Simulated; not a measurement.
# W2O4, PBE +U: a self-consistent calculation at fixed positions

Program: an electronic-structure code (development build), plane waves with its own PAW datasets. The cell is a known structure type with other elements put in, at an estimated volume. It was generated, and needn't be a real material.

## Input

Lengths are in Å, energies in eV and positions fractional. Keys for the starting density, mixing and convergence are left out.

```yaml
crystal:
  lattice:
    - [4.84437741, 0.0, 0.0]
    - [0.0, 4.84437741, 0.0]
    - [0.0, 0.0, 3.18445961]
  atoms:
    - { symbol: W, position: [0.0, 0.0, 0.0], spin: 1.0 }
    - { symbol: W, position: [0.5, 0.5, 0.5], spin: -1.0 }
    - { symbol: O, position: [0.304, 0.304, 0.0] }
    - { symbol: O, position: [0.696, 0.696, 0.0] }
    - { symbol: O, position: [0.804, 0.196, 0.5] }
    - { symbol: O, position: [0.196, 0.804, 0.5] }
kpoints:
  mp_grid: { grid: [4, 4, 6], shift: [0.5, 0.5, 0.0] }
magnetization:
  spin_polarized: true
scf:
  occupations: { method: fermi_dirac }
hamiltonian:
  pseudopotentials: { kind: paw }
  xc: pbe
  hubbard:
    sites: [{ species: W, l: d, u_eff: 2.7 }]
    projectors: all-electron-ortho-atomic
basis:
  ecutwfc: 420
```

## Result

- Free energy: -23034.3425 eV per cell, -3839.0571 eV per atom (its zero depends on the PAW datasets)
- Energy extrapolated to zero smearing: -23034.3264 eV per cell
- Valence electrons: 52
- k-points at the start of the run: 48 (the crystal's symmetry wasn't imposed)
- Spin: collinear
- Total spin moment of the cell: about -4.0 μB

Electrons near each atom are the smooth valence density's integral over a sphere (radii in Å: W 1.40, O 0.95). The spheres may overlap, only waves up to 11 Å⁻¹ are summed, and the values aren't ionic charges. The spin moments are the program's own, from other spheres that don't overlap.

| Atom | Electrons | Spin moment, μB |
|---|---|---|
| W 1 | 12.51 | -1.11 |
| W 2 | 12.51 | -1.11 |
| O 3 | 5.75 | 0.04 |
| O 4 | 5.75 | 0.04 |
| O 5 | 5.75 | 0.04 |
| O 6 | 5.75 | 0.04 |

Long-wave Fourier components of the smooth valence density, as its integral over the cell times exp(-iG·r), in electrons:

| h k l | d, Å | Re | Im |
|---|---|---|---|
| 1 1 0 | 3.425 | 18.5 | 0.00 |
| 1 -1 0 | 3.425 | 18.5 | 0.00 |
| 0 1 1 | 2.661 | 7.01 | 0.00 |
| 0 1 -1 | 2.661 | 7.01 | 0.00 |
| 1 0 1 | 2.661 | 7.01 | 0.00 |
| 1 0 -1 | 2.661 | 7.01 | 0.00 |
| 0 2 0 | 2.422 | -0.62 | 0.00 |
| 2 0 0 | 2.422 | -0.62 | 0.00 |
| 1 1 1 | 2.332 | -12.9 | 0.00 |
| 1 1 -1 | 2.332 | -12.9 | 0.00 |
| 1 -1 1 | 2.332 | 12.9 | 0.00 |
| 1 -1 -1 | 2.332 | 12.9 | 0.00 |
| 1 2 0 | 2.167 | 7.98 | 0.00 |
| 1 -2 0 | 2.167 | -7.98 | 0.00 |

This state isn't known to be the ground state.
